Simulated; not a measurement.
# SeH4Ba2Al2Ge2, revPBE: a self-consistent calculation at fixed positions

Program: an electronic-structure code (development build), plane waves with its own PAW datasets. The cell is a stack of two films. It was generated, and needn't be a real material.

## Input

Lengths are in Å, energies in eV and positions fractional. Keys for the starting density, mixing and convergence are left out.

```yaml
crystal:
  lattice:
    - [4.210117, -0.024193, -0.032098]
    - [2.084106, 3.572062, -0.016151]
    - [-0.110614, -0.000407, 14.476931]
  atoms:
    - { symbol: Se, position: [0.214257, 0.079181, 0.112959] }
    - { symbol: H, position: [0.51969, 0.42316, 0.172931] }
    - { symbol: H, position: [0.874196, 0.733692, 0.059485] }
    - { symbol: Ba, position: [0.792833, 0.055842, 0.532384] }
    - { symbol: Ba, position: [0.798795, 0.049787, 0.893606] }
    - { symbol: Al, position: [0.470057, 0.730166, 0.374111] }
    - { symbol: Al, position: [0.429048, 0.750475, 0.724637] }
    - { symbol: Ge, position: [0.104398, 0.385321, 0.343545] }
    - { symbol: Ge, position: [0.143877, 0.373254, 0.698232] }
    - { symbol: H, position: [0.477081, 0.729101, 0.483573] }
    - { symbol: H, position: [0.472953, 0.702923, 0.842375] }
kpoints:
  mp_grid: { grid: [5, 5, 2], shift: [0.0, 0.5, 0.0] }
magnetization:
  spin_polarized: false
scf:
  occupations: { method: fermi_dirac }
  lower_state_search: "off"
hamiltonian:
  pseudopotentials: { kind: paw }
  xc: revpbe
basis:
  ecutwfc: 420
```

## Result

- Free energy: -27126.2410 eV per cell, -2466.0219 eV per atom (its zero depends on the PAW datasets)
- Energy extrapolated to zero smearing: -27126.1638 eV per cell
- Valence electrons: 74
- k-points at the start of the run: 26
- Spin: not polarised

Electrons near each atom are the smooth valence density's integral over a sphere (radii in Å: Se 1.40, H 0.66, Ba 1.40, Al 1.40, Ge 1.40). The spheres may overlap, only waves up to 11 Å⁻¹ are summed, and the values aren't ionic charges.

| Atom | Electrons |
|---|---|
| Se 1 | 14.58 |
| H 2 | 0.44 |
| H 3 | 0.49 |
| Ba 4 | 7.43 |
| Ba 5 | 7.40 |
| Al 6 | 2.43 |
| Al 7 | 2.39 |
| Ge 8 | 13.03 |
| Ge 9 | 13.23 |
| H 10 | 0.74 |
| H 11 | 0.71 |

Long-wave Fourier components of the smooth valence density, as its integral over the cell times exp(-iG·r), in electrons:

| h k l | d, Å | Re | Im |
|---|---|---|---|
| 0 0 1 | 14.476 | -3.44 | -0.67 |
| 0 0 2 | 7.238 | -5.43 | -4.83 |
| 0 0 3 | 4.825 | 6.27 | -14.8 |
| 1 0 0 | 3.648 | 16.9 | -18.1 |
| 0 0 4 | 3.619 | -17.3 | -2.11 |
| 1 1 0 | 3.612 | -17.9 | -6.19 |
| 0 1 0 | 3.584 | 2.56 | -19.5 |
| 1 0 -1 | 3.549 | 4.25 | -0.92 |
| 1 0 1 | 3.527 | -11.4 | -4.39 |
| 1 1 -1 | 3.515 | 16.7 | -10.8 |
| 1 1 1 | 3.493 | -5.05 | -4.74 |
| 0 1 -1 | 3.479 | 15.5 | 5.26 |
| 0 1 1 | 3.479 | 11.6 | -1.48 |
| 1 0 -2 | 3.275 | 6.08 | 11.4 |

This state isn't known to be the ground state.
